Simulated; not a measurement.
# Sb2Na2Ti2O, r2SCAN: a self-consistent calculation at fixed positions

Program: an electronic-structure code (development build), plane waves with its own PAW datasets. The cell is strained, with displaced atoms. It was generated, and needn't be a real material.

## Input

Lengths are in Å, energies in eV and positions fractional. Keys for the starting density, mixing and convergence are left out.

```yaml
crystal:
  lattice:
    - [0.010889, 4.175003, 0.015963]
    - [4.174094, 0.010889, -0.014033]
    - [2.120469, 2.061121, -8.327624]
  atoms:
    - { symbol: Sb, position: [0.124037, 0.124835, 0.749932] }
    - { symbol: Sb, position: [0.867128, 0.87535, 0.251008] }
    - { symbol: Na, position: [0.311375, 0.317847, 0.370287] }
    - { symbol: Na, position: [0.668449, 0.679383, 0.638219] }
    - { symbol: Ti, position: [0.515938, 0.002957, 0.994449] }
    - { symbol: Ti, position: [0.017784, 0.484611, 0.985134] }
    - { symbol: O, position: [0.520009, 0.515663, 0.999809] }
kpoints:
  mp_grid: { grid: [5, 5, 2], shift: [0.5, 0.0, 0.0] }
magnetization:
  spin_polarized: false
scf:
  occupations: { method: fermi_dirac }
  lower_state_search: "off"
hamiltonian:
  pseudopotentials: { kind: paw }
  xc: r2scan
basis:
  ecutwfc: 500
```

## Result

- Free energy: -21558.7128 eV per cell, -3079.8161 eV per atom (its zero depends on the PAW datasets)
- Energy extrapolated to zero smearing: -21558.6527 eV per cell
- Valence electrons: 78
- k-points at the start of the run: 26
- Spin: not polarised

Electrons near each atom are the smooth valence density's integral over a sphere (radii in Å: Sb 1.40, Na 1.40, Ti 1.40, O 0.95). The spheres may overlap, only waves up to 11 Å⁻¹ are summed, and the values aren't ionic charges.

| Atom | Electrons |
|---|---|
| Sb 1 | 13.31 |
| Sb 2 | 13.22 |
| Na 3 | 8.29 |
| Na 4 | 8.30 |
| Ti 5 | 10.95 |
| Ti 6 | 10.93 |
| O 7 | 5.74 |

Long-wave Fourier components of the smooth valence density, as its integral over the cell times exp(-iG·r), in electrons:

| h k l | d, Å | Re | Im |
|---|---|---|---|
| 0 0 1 | 8.328 | 16.5 | 1.71 |
| 0 0 2 | 4.164 | -1.26 | 2.53 |
| 1 0 0 | 4.057 | 3.82 | 0.54 |
| 0 1 1 | 4.055 | 4.82 | -1.00 |
| 0 1 0 | 4.042 | 4.40 | -0.62 |
| 1 0 1 | 4.042 | 5.20 | 1.26 |
| 1 0 -1 | 3.349 | -5.60 | 0.82 |
| 0 1 2 | 3.347 | -5.11 | -1.85 |
| 0 1 -1 | 3.326 | -5.16 | 0.43 |
| 1 0 2 | 3.325 | -5.08 | 1.28 |
| 1 1 1 | 2.960 | 20.9 | 0.06 |
| 1 -1 0 | 2.944 | 21.1 | 3.19 |
| 1 1 0 | 2.789 | -17.9 | -0.67 |
| 1 1 2 | 2.788 | -18.1 | -1.94 |

This state isn't known to be the ground state.
